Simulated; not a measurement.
# Al3CrO6, r2SCAN: a self-consistent calculation at fixed positions

Program: an electronic-structure code (development build), plane waves with its own PAW datasets. The cell is a crystal's, with a point defect. It was generated, and needn't be a real material.

## Input

Lengths are in Å, energies in eV and positions fractional. Keys for the starting density, mixing and convergence are left out.

```yaml
crystal:
  lattice:
    - [4.864337, -0.003126, 0.010563]
    - [-2.434875, 4.128639, -0.034314]
    - [0.011416, -2.781885, 4.412725]
  atoms:
    - { symbol: Al, position: [0.359147, 0.733536, 0.077435] }
    - { symbol: Al, position: [0.12627, 0.296021, 0.431404] }
    - { symbol: Cr, position: [0.652773, 0.282458, 0.944922] }
    - { symbol: Al, position: [0.843642, 0.699669, 0.551492] }
    - { symbol: O, position: [0.553219, 0.508906, 0.760467] }
    - { symbol: O, position: [0.262964, 0.815194, 0.766528] }
    - { symbol: O, position: [0.90889, 0.17585, 0.753566] }
    - { symbol: O, position: [0.401701, 0.474985, 0.25224] }
    - { symbol: O, position: [0.73859, 0.181546, 0.231037] }
    - { symbol: O, position: [0.063898, 0.82413, 0.280163] }
kpoints:
  mp_grid: { grid: [5, 5, 4], shift: [0.5, 0.5, 0.5] }
magnetization:
  spin_polarized: false
scf:
  occupations: { method: fermi_dirac }
  lower_state_search: "off"
hamiltonian:
  pseudopotentials: { kind: paw }
  xc: r2scan
basis:
  ecutwfc: 500
```

## Result

- Free energy: -8426.3168 eV per cell, -842.6317 eV per atom (its zero depends on the PAW datasets)
- Energy extrapolated to zero smearing: -8426.1549 eV per cell
- Valence electrons: 59
- k-points at the start of the run: 50
- Spin: not polarised

Electrons near each atom are the smooth valence density's integral over a sphere (radii in Å: Al 1.40, Cr 1.40, O 0.95). The spheres may overlap, only waves up to 11 Å⁻¹ are summed, and the values aren't ionic charges.

| Atom | Electrons |
|---|---|
| Al 1 | 3.71 |
| Al 2 | 3.91 |
| Cr 3 | 15.12 |
| Al 4 | 3.44 |
| O 5 | 5.84 |
| O 6 | 5.92 |
| O 7 | 5.92 |
| O 8 | 5.91 |
| O 9 | 6.00 |
| O 10 | 5.91 |

Long-wave Fourier components of the smooth valence density, as its integral over the cell times exp(-iG·r), in electrons:

| h k l | d, Å | Re | Im |
|---|---|---|---|
| 0 0 1 | 4.393 | 9.94 | 3.23 |
| 1 0 0 | 3.988 | -6.42 | 7.63 |
| 1 -1 0 | 3.983 | -7.29 | -6.06 |
| 0 1 -1 | 3.954 | -3.75 | -9.30 |
| 1 -1 1 | 3.555 | -8.36 | -8.33 |
| 1 0 -1 | 3.540 | -5.05 | 10.8 |
| 0 1 0 | 3.476 | -3.90 | -9.63 |
| 0 1 -2 | 2.592 | -2.83 | -4.52 |
| 1 0 1 | 2.585 | -7.61 | 4.46 |
| 1 -1 -1 | 2.577 | -6.29 | -2.48 |
| 2 -1 0 | 2.432 | -2.50 | -3.00 |
| 1 -2 1 | 2.396 | -2.99 | -1.31 |
| 1 1 -1 | 2.393 | -3.54 | -1.39 |
| 1 -1 2 | 2.243 | 1.43 | -7.69 |

This state isn't known to be the ground state.
